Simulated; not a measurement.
# Mo2Al2Ni2, r2SCAN +U with spin-orbit coupling: a self-consistent calculation at fixed positions

Program: an electronic-structure code (development build), plane waves with its own PAW datasets. The cell is a known structure type with other elements put in, at an estimated volume. It was generated, and needn't be a real material.

## Input

Lengths are in Å, energies in eV and positions fractional. Keys for the starting density, mixing and convergence are left out.

```yaml
crystal:
  lattice:
    - [3.359061, 0.0, 0.0]
    - [1.67953, -7.31265, 0.0]
    - [0.0, 0.0, -3.244024]
  atoms:
    - { symbol: Mo, position: [0.0891, 0.8218, 0.75], spin: 2, spin_axis: [0.0, 0.0, -1.0] }
    - { symbol: Mo, position: [0.9109, 0.1782, 0.25], spin: 2, spin_axis: [0.0, 0.0, -1.0] }
    - { symbol: Al, position: [0.304, 0.392, 0.75] }
    - { symbol: Al, position: [0.696, 0.608, 0.25] }
    - { symbol: Ni, position: [0.465, 0.07, 0.75], spin: 2, spin_axis: [0.0, 0.0, -1.0] }
    - { symbol: Ni, position: [0.535, 0.93, 0.25], spin: 2, spin_axis: [0.0, 0.0, -1.0] }
kpoints:
  mp_grid: { grid: [6, 3, 6], shift: [0.5, 0.5, 0.0] }
magnetization:
  noncollinear: true
  spin_orbit: true
scf:
  occupations: { method: fermi_dirac }
hamiltonian:
  pseudopotentials: { kind: paw_fr }
  xc: r2scan
  hubbard:
    projectors: all-electron-ortho-atomic
    sites:
      - { species: Mo, l: d, u_eff: 2.36 }
      - { species: Ni, l: d, u_eff: 5.89 }
basis:
  ecutwfc: 500
```

## Result

- Free energy: -22677.4613 eV per cell, -3779.5769 eV per atom (its zero depends on the PAW datasets)
- Energy extrapolated to zero smearing: -22677.4095 eV per cell
- Valence electrons: 70
- k-points at the start of the run: 108 (the crystal's symmetry wasn't imposed)
- Spin: spinor wavefunctions
- Total spin moment of the cell: about (0.0, 0.0, 0.0) μB

Electrons near each atom are the smooth valence density's integral over a sphere (radii in Å: Mo 1.40, Al 1.40, Ni 1.38). The spheres may overlap, only waves up to 11 Å⁻¹ are summed, and the values aren't ionic charges. The spin moments are the program's own, under a smooth weight round each atom that overlaps its neighbours', so an atom can show some of a neighbour's spin and they needn't add up to the total.

| Atom | Electrons | Spin moment (x, y, z), μB |
|---|---|---|
| Mo 1 | 12.87 | 0.00, 0.00, 1.40 |
| Mo 2 | 12.87 | 0.00, 0.00, -1.40 |
| Al 3 | 2.25 | 0.00, 0.00, 0.00 |
| Al 4 | 2.25 | 0.00, 0.00, 0.00 |
| Ni 5 | 19.67 | 0.00, 0.00, -0.24 |
| Ni 6 | 19.67 | 0.00, 0.00, 0.24 |

Eigenvalues of the Hubbard occupation matrices (spin and orbital together):

- Mo 1 4d: 0.29 0.29 0.31 0.36 0.42 0.67 0.68 0.77 0.79 0.84
- Mo 2 4d: 0.29 0.29 0.31 0.36 0.42 0.67 0.68 0.77 0.79 0.84
- Ni 5 3d: 0.81 0.86 0.86 0.87 0.92 0.92 0.92 0.93 0.94 0.95
- Ni 6 3d: 0.81 0.86 0.86 0.87 0.92 0.92 0.92 0.93 0.94 0.95

Long-wave Fourier components of the smooth valence density, as its integral over the cell times exp(-iG·r), in electrons:

| h k l | d, Å | Re | Im |
|---|---|---|---|
| 0 1 0 | 7.313 | 38.3 | 0.00 |
| 0 2 0 | 3.656 | 7.87 | 0.00 |
| 1 0 0 | 3.274 | -14.1 | 0.00 |
| 1 1 0 | 3.274 | -14.1 | 0.00 |
| 0 1 1 | 2.965 | -1.46 | 0.00 |
| 0 1 -1 | 2.965 | 1.46 | 0.00 |
| 1 -1 0 | 2.766 | -21.8 | 0.00 |
| 1 2 0 | 2.766 | -21.8 | 0.00 |
| 0 3 0 | 2.438 | -5.47 | 0.00 |
| 0 2 1 | 2.427 | 9.38 | 0.00 |
| 0 2 -1 | 2.427 | -9.38 | 0.00 |
| 1 0 1 | 2.304 | 11.0 | 0.00 |
| 1 0 -1 | 2.304 | -11.0 | 0.00 |
| 1 1 1 | 2.304 | -11.0 | 0.00 |

This state isn't known to be the ground state.
